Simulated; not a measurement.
# Ta2V4, LDA +U with spin-orbit coupling: a self-consistent calculation at fixed positions

Program: an electronic-structure code (development build), plane waves with its own PAW datasets. The cell matches entry 1527465 of the Crystallography Open Database, at 1.024 times its volume per atom.

## Input

Lengths are in Å, energies in eV and positions fractional. Keys for the starting density, mixing and convergence are left out.

```yaml
crystal:
  lattice:
    - [0.0, 3.608336, 3.608336]
    - [3.608336, 0.0, 3.608336]
    - [3.608336, 3.608336, 0.0]
  atoms:
    - { symbol: Ta, position: [0.0, 0.0, 0.0] }
    - { symbol: Ta, position: [0.25, 0.25, 0.25] }
    - { symbol: V, position: [0.625, 0.625, 0.625] }
    - { symbol: V, position: [0.125, 0.625, 0.625] }
    - { symbol: V, position: [0.625, 0.625, 0.125] }
    - { symbol: V, position: [0.625, 0.125, 0.625] }
kpoints:
  mp_grid: { grid: [4, 4, 4], shift: [0.0, 0.0, 0.0] }
magnetization:
  noncollinear: true
  spin_orbit: true
scf:
  occupations: { method: fermi_dirac, width: 0.0268 }
hamiltonian:
  pseudopotentials: { kind: paw_fr }
  xc: lda
  hubbard:
    projectors: all-electron-ortho-atomic
    sites: [{ species: Ta, l: d, u_eff: 3.47 }]
    double_counting: amf
basis:
  ecutwfc: 420
```

## Result

- Free energy: -30850.8500 eV per cell, -5141.8083 eV per atom (its zero depends on the PAW datasets)
- Energy extrapolated to zero smearing: -30850.8353 eV per cell
- Valence electrons: 78
- k-points at the start of the run: 8
- Spin: spinor wavefunctions, with every site's spin moment under 0.01 μB

Electrons near each atom are the smooth valence density's integral over a sphere (radii in Å: Ta 1.40, V 1.40). The spheres may overlap, only waves up to 11 Å⁻¹ are summed, and the values aren't ionic charges.

| Atom | Electrons |
|---|---|
| Ta 1 | 11.10 |
| Ta 2 | 11.10 |
| V 3 | 12.54 |
| V 4 | 12.54 |
| V 5 | 12.54 |
| V 6 | 12.54 |

Eigenvalues of the Hubbard occupation matrices (spin and orbital together):

- Ta 1 5d: 0.35 0.35 0.35 0.35 0.37 0.37 0.47 0.47 0.47 0.47
- Ta 2 5d: 0.35 0.35 0.35 0.35 0.37 0.37 0.47 0.47 0.47 0.47

Long-wave Fourier components of the smooth valence density, as its integral over the cell times exp(-iG·r), in electrons:

| h k l | d, Å | Re | Im |
|---|---|---|---|
| 0 0 1 | 4.167 | -5.44 | 5.44 |
| 0 1 0 | 4.167 | -5.44 | 5.44 |
| 1 0 0 | 4.167 | -5.44 | 5.44 |
| 1 1 1 | 4.167 | -5.44 | -5.44 |
| 0 1 -1 | 2.551 | 10.5 | 0.00 |
| 1 0 -1 | 2.551 | 10.5 | 0.00 |
| 1 1 2 | 2.551 | 10.5 | 0.00 |
| 1 2 1 | 2.551 | 10.5 | 0.00 |
| 1 -1 0 | 2.551 | 10.5 | 0.00 |
| 2 1 1 | 2.551 | 10.5 | 0.00 |
| 0 1 2 | 2.176 | 12.8 | 12.8 |
| 0 2 1 | 2.176 | 12.8 | 12.8 |
| 1 0 2 | 2.176 | 12.8 | 12.8 |
| 1 1 -1 | 2.176 | 12.8 | -12.8 |

This state isn't known to be the ground state.
